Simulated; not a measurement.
# Ho2Bi2, PBE: a self-consistent calculation at fixed positions

Program: an electronic-structure code (development build), plane waves with its own PAW datasets. The cell is strained, with displaced atoms. It was generated, and needn't be a real material.

## Input

Lengths are in Å, energies in eV and positions fractional. Keys for the starting density, mixing and convergence are left out.

```yaml
crystal:
  lattice:
    - [-3.077866, -0.053377, 3.25211]
    - [3.104314, 0.032558, 3.278558]
    - [0.085934, 6.413084, -0.020819]
  atoms:
    - { symbol: Ho, position: [0.013961, 0.994575, 0.014593] }
    - { symbol: Ho, position: [0.481081, 0.485044, 0.498511] }
    - { symbol: Bi, position: [0.977817, 0.00495, 0.514571] }
    - { symbol: Bi, position: [0.459252, 0.489551, 0.987287] }
kpoints:
  mp_grid: { grid: [4, 4, 3], shift: [0.5, 0.5, 0.0] }
magnetization:
  spin_polarized: false
scf:
  occupations: { method: fermi_dirac }
  lower_state_search: "off"
hamiltonian:
  pseudopotentials: { kind: paw }
  xc: pbe
basis:
  ecutwfc: 420
```

## Result

- Free energy: -47430.0114 eV per cell, -11857.5029 eV per atom (its zero depends on the PAW datasets)
- Energy extrapolated to zero smearing: -47429.3130 eV per cell
- Valence electrons: 72
- k-points at the start of the run: 24
- Spin: not polarised

Electrons near each atom are the smooth valence density's integral over a sphere (radii in Å: Ho 1.40, Bi 1.40). The spheres may overlap, only waves up to 11 Å⁻¹ are summed, and the values aren't ionic charges.

| Atom | Electrons |
|---|---|
| Ho 1 | 18.90 |
| Ho 2 | 18.89 |
| Bi 3 | 13.03 |
| Bi 4 | 13.04 |

Long-wave Fourier components of the smooth valence density, as its integral over the cell times exp(-iG·r), in electrons:

| h k l | d, Å | Re | Im |
|---|---|---|---|
| 0 0 1 | 6.411 | -0.06 | 0.33 |
| 0 1 0 | 4.508 | 0.08 | -2.08 |
| 1 0 0 | 4.470 | 0.31 | -4.72 |
| 0 1 1 | 3.715 | 11.4 | 0.48 |
| 1 0 -1 | 3.709 | 11.6 | -2.19 |
| 0 1 -1 | 3.661 | 11.1 | 2.77 |
| 1 0 1 | 3.626 | 11.5 | -4.38 |
| 1 1 0 | 3.265 | 45.1 | 5.92 |
| 0 0 2 | 3.206 | 44.7 | -2.51 |
| 1 -1 0 | 3.090 | 43.5 | 1.59 |
| 1 1 -1 | 2.917 | 0.19 | -1.88 |
| 1 1 1 | 2.902 | -0.42 | -2.00 |
| 1 -1 -1 | 2.814 | 0.20 | -1.67 |
| 1 -1 1 | 2.754 | -0.51 | -1.80 |

This state isn't known to be the ground state.
